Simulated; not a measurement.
# YN, a composed functional: a self-consistent calculation at fixed positions

Program: an electronic-structure code (development build), plane waves with its own PAW datasets. The cell is strained, with displaced atoms. It was generated, and needn't be a real material.

## Input

Lengths are in Å, energies in eV and positions fractional. Keys for the starting density, mixing and convergence are left out.

```yaml
crystal:
  lattice:
    - [0.025828, 2.4585, 2.467924]
    - [2.471502, 0.006379, 2.487373]
    - [2.47048, 2.476927, 0.007401]
  atoms:
    - { symbol: "Y", position: [0.970499, 0.018701, 0.002917] }
    - { symbol: "N", position: [0.501425, 0.501117, 0.500178] }
kpoints:
  mp_grid: { grid: [6, 6, 6], shift: [0.5, 0.0, 0.5] }
magnetization:
  spin_polarized: false
scf:
  occupations: { method: methfessel_paxton, width: 0.2413 }
  lower_state_search: "off"
hamiltonian:
  pseudopotentials: { kind: paw }
  xc:
    exchange: { pbe: { weight: 1.0, kappa: 1.282, mu: 0.1723 } }
    correlation: pbe
basis:
  ecutwfc: 420
```

## Result

- Free energy: -4207.6959 eV per cell, -2103.8479 eV per atom (its zero depends on the PAW datasets)
- Energy extrapolated to zero smearing: -4207.6961 eV per cell
- Valence electrons: 16
- k-points at the start of the run: 108
- Spin: not polarised

Electrons near each atom are the smooth valence density's integral over a sphere (radii in Å: Y 1.40, N 1.02). The spheres may overlap, only waves up to 11 Å⁻¹ are summed, and the values aren't ionic charges.

| Atom | Electrons |
|---|---|
| Y 1 | 9.01 |
| N 2 | 4.80 |

Long-wave Fourier components of the smooth valence density, as its integral over the cell times exp(-iG·r), in electrons:

| h k l | d, Å | Re | Im |
|---|---|---|---|
| 1 1 1 | 2.862 | 1.63 | 0.31 |
| 0 1 0 | 2.852 | 1.59 | -0.56 |
| 0 0 1 | 2.851 | 1.62 | -0.09 |
| 1 0 0 | 2.822 | 1.52 | 0.95 |
| 1 1 0 | 2.474 | 7.01 | 0.23 |
| 1 0 1 | 2.464 | 6.91 | 0.64 |
| 0 1 1 | 2.458 | 6.91 | -0.56 |
| 1 2 1 | 1.753 | 3.56 | -0.18 |
| 0 1 -1 | 1.750 | 3.54 | -0.21 |
| 1 1 2 | 1.749 | 3.54 | 0.04 |
| 2 1 1 | 1.742 | 3.45 | 0.43 |
| 1 0 -1 | 1.734 | 3.42 | 0.39 |
| 1 -1 0 | 1.732 | 3.36 | 0.59 |
| 1 2 0 | 1.496 | 0.30 | -0.03 |

This state isn't known to be the ground state.
